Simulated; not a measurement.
# C2H6, BLYP: a self-consistent calculation at fixed positions

Program: an electronic-structure code (development build), plane waves with its own PAW datasets. The system is an isolated atom, molecule or cluster in a periodic box.

## Input

Lengths are in Å, energies in eV and positions fractional. Keys for the starting density, mixing and convergence are left out.

```yaml
crystal:
  lattice:
    - [14.912182, 0.0, 0.0]
    - [0.0, 14.677271, 0.0]
    - [0.0, 0.0, 14.443704]
  atoms:
    - { symbol: C, position: [0.456534148, 0.474454233, 0.489570387] }
    - { symbol: C, position: [0.542626862, 0.526149805, 0.510942849] }
    - { symbol: H, position: [0.448757698, 0.467869708, 0.415154752] }
    - { symbol: H, position: [0.402112316, 0.511934348, 0.516651407] }
    - { symbol: H, position: [0.458212957, 0.408548155, 0.521409197] }
    - { symbol: H, position: [0.539331456, 0.591451845, 0.479445996] }
    - { symbol: H, position: [0.548271979, 0.532420998, 0.584845248] }
    - { symbol: H, position: [0.597887684, 0.487084619, 0.485281822] }
kpoints:
  mp_grid: { grid: [1, 1, 1], shift: [0.0, 0.0, 0.0] }
magnetization:
  spin_polarized: false
scf:
  occupations: { method: gaussian, width: 0.1019 }
  lower_state_search: "off"
hamiltonian:
  pseudopotentials: { kind: paw }
  xc: blyp
basis:
  ecutwfc: 420
```

## Result

- Free energy: -600.6543 eV per cell, -75.0818 eV per atom (its zero depends on the PAW datasets)
- Energy extrapolated to zero smearing: -600.6543 eV per cell
- Valence electrons: 14
- k-points at the start of the run: 1
- Spin: not polarised

Electrons near each atom are the smooth valence density's integral over a sphere (radii in Å: C 1.06, H 0.66). The spheres may overlap, only waves up to 11 Å⁻¹ are summed, and the values aren't ionic charges.

| Atom | Electrons |
|---|---|
| C 1 | 4.70 |
| C 2 | 4.70 |
| H 3 | 0.89 |
| H 4 | 0.93 |
| H 5 | 0.91 |
| H 6 | 0.92 |
| H 7 | 0.90 |
| H 8 | 0.91 |

Long-wave Fourier components of the smooth valence density, as its integral over the cell times exp(-iG·r), in electrons:

| h k l | d, Å | Re | Im |
|---|---|---|---|
| 1 0 0 | 14.912 | -12.9 | -0.05 |
| 0 1 0 | 14.677 | -13.3 | 0.01 |
| 0 0 1 | 14.444 | -13.4 | 0.03 |
| 1 1 0 | 10.460 | 11.6 | 0.03 |
| 1 -1 0 | 10.460 | 12.9 | 0.06 |
| 1 0 1 | 10.375 | 12.1 | 0.02 |
| 1 0 -1 | 10.375 | 12.6 | 0.07 |
| 0 1 1 | 10.295 | 12.5 | -0.04 |
| 0 1 -1 | 10.295 | 12.8 | 0.02 |
| 1 1 1 | 8.472 | -10.7 | -0.01 |
| 1 1 -1 | 8.472 | -11.5 | -0.06 |
| 1 -1 1 | 8.472 | -12.2 | -0.03 |
| 1 -1 -1 | 8.472 | -12.4 | -0.08 |
| 2 0 0 | 7.456 | 10.0 | 0.08 |

This state isn't known to be the ground state.
